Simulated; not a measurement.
# TeSi2, a composed functional: a self-consistent calculation at fixed positions

Program: an electronic-structure code (development build), plane waves with its own PAW datasets. The cell is a known structure type with other elements put in, at an estimated volume. It was generated, and needn't be a real material.

## Input

Lengths are in Å, energies in eV and positions fractional. Keys for the starting density, mixing and convergence are left out.

```yaml
crystal:
  lattice:
    - [4.002468, 0.0, 0.0]
    - [-2.001234, 3.466241, 0.0]
    - [0.0, 0.0, 5.405931]
  atoms:
    - { symbol: Te, position: [0.0, 0.0, 0.0] }
    - { symbol: Si, position: [0.3333, 0.6667, 0.4] }
    - { symbol: Si, position: [0.6667, 0.3333, 0.6] }
kpoints:
  mp_grid: { grid: [5, 5, 4], shift: [0.0, 0.0, 0.0] }
magnetization:
  spin_polarized: false
scf:
  occupations: { method: fermi_dirac }
  lower_state_search: "off"
hamiltonian:
  pseudopotentials: { kind: paw }
  xc: { exchange: slater, correlation: none }
basis:
  ecutwfc: 420
```

## Result

- Free energy: -7849.1285 eV per cell, -2616.3762 eV per atom (its zero depends on the PAW datasets)
- Energy extrapolated to zero smearing: -7849.0918 eV per cell
- Valence electrons: 24
- k-points at the start of the run: 33
- Spin: not polarised

Electrons near each atom are the smooth valence density's integral over a sphere (radii in Å: Te 1.40, Si 1.40). The spheres may overlap, only waves up to 11 Å⁻¹ are summed, and the values aren't ionic charges.

| Atom | Electrons |
|---|---|
| Te 1 | 13.90 |
| Si 2 | 3.02 |
| Si 3 | 3.02 |

Long-wave Fourier components of the smooth valence density, as its integral over the cell times exp(-iG·r), in electrons:

| h k l | d, Å | Re | Im |
|---|---|---|---|
| 0 0 1 | 5.406 | 8.93 | 0.00 |
| 1 0 0 | 3.466 | 9.01 | 0.00 |
| 0 1 0 | 3.466 | 9.01 | 0.00 |
| 1 -1 0 | 3.466 | 9.01 | 0.00 |
| 1 0 1 | 2.918 | 8.95 | 0.00 |
| 1 0 -1 | 2.918 | 10.7 | 0.00 |
| 0 1 1 | 2.918 | 10.7 | 0.00 |
| 0 1 -1 | 2.918 | 8.95 | 0.00 |
| 1 -1 1 | 2.918 | 10.7 | 0.00 |
| 1 -1 -1 | 2.918 | 8.95 | 0.00 |
| 0 0 2 | 2.703 | 9.07 | 0.00 |
| 1 0 2 | 2.131 | 6.60 | 0.00 |
| 1 0 -2 | 2.131 | 6.15 | 0.00 |
| 0 1 2 | 2.131 | 6.15 | 0.00 |

This state isn't known to be the ground state.
